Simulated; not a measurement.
# PrAl3, PBE: a self-consistent calculation at fixed positions

Program: an electronic-structure code (development build), plane waves with its own PAW datasets. The cell is a known structure type with other elements put in, then strained and with its atoms displaced. It was generated, and needn't be a real material.

## Input

Lengths are in Å, energies in eV and positions fractional. Keys for the starting density, mixing and convergence are left out.

```yaml
crystal:
  lattice:
    - [3.965435, 0.061182, 0.049763]
    - [0.061182, 4.013688, 0.077736]
    - [0.049763, 0.077736, 4.015556]
  atoms:
    - { symbol: Pr, position: [0.060194, 0.996461, 0.95707] }
    - { symbol: Al, position: [0.031721, 0.521284, 0.511089] }
    - { symbol: Al, position: [0.499641, 0.007815, 0.459229] }
    - { symbol: Al, position: [0.529404, 0.489943, 0.002085] }
kpoints:
  mp_grid: { grid: [5, 5, 5], shift: [0.0, 0.0, 0.0] }
magnetization:
  spin_polarized: false
scf:
  occupations: { method: fermi_dirac }
  lower_state_search: "off"
hamiltonian:
  pseudopotentials: { kind: paw }
  xc: pbe
basis:
  ecutwfc: 420
```

## Result

- Free energy: -8546.4867 eV per cell, -2136.6217 eV per atom (its zero depends on the PAW datasets)
- Energy extrapolated to zero smearing: -8546.3465 eV per cell
- Valence electrons: 22
- k-points at the start of the run: 63
- Spin: not polarised

Electrons near each atom are the smooth valence density's integral over a sphere (radii in Å: Pr 1.40, Al 1.40). The spheres may overlap, only waves up to 11 Å⁻¹ are summed, and the values aren't ionic charges.

| Atom | Electrons |
|---|---|
| Pr 1 | 11.00 |
| Al 2 | 2.46 |
| Al 3 | 2.49 |
| Al 4 | 2.45 |

Long-wave Fourier components of the smooth valence density, as its integral over the cell times exp(-iG·r), in electrons:

| h k l | d, Å | Re | Im |
|---|---|---|---|
| 0 0 1 | 4.012 | 6.50 | 1.91 |
| 0 1 0 | 4.010 | 6.75 | 0.21 |
| 1 0 0 | 3.963 | 6.10 | -2.98 |
| 0 1 1 | 2.892 | 4.54 | 1.27 |
| 1 1 0 | 2.862 | 4.39 | -1.69 |
| 1 0 1 | 2.854 | 4.65 | -0.21 |
| 1 0 -1 | 2.786 | 3.51 | -2.95 |
| 0 1 -1 | 2.784 | 4.39 | -1.13 |
| 1 -1 0 | 2.777 | 4.09 | -2.01 |
| 1 1 1 | 2.381 | 3.74 | -0.32 |
| 1 -1 -1 | 2.294 | 2.57 | -2.02 |
| 1 1 -1 | 2.282 | 2.60 | -1.88 |
| 1 -1 1 | 2.274 | 3.14 | -0.41 |
| 0 0 2 | 2.006 | 1.59 | 1.12 |

This state isn't known to be the ground state.
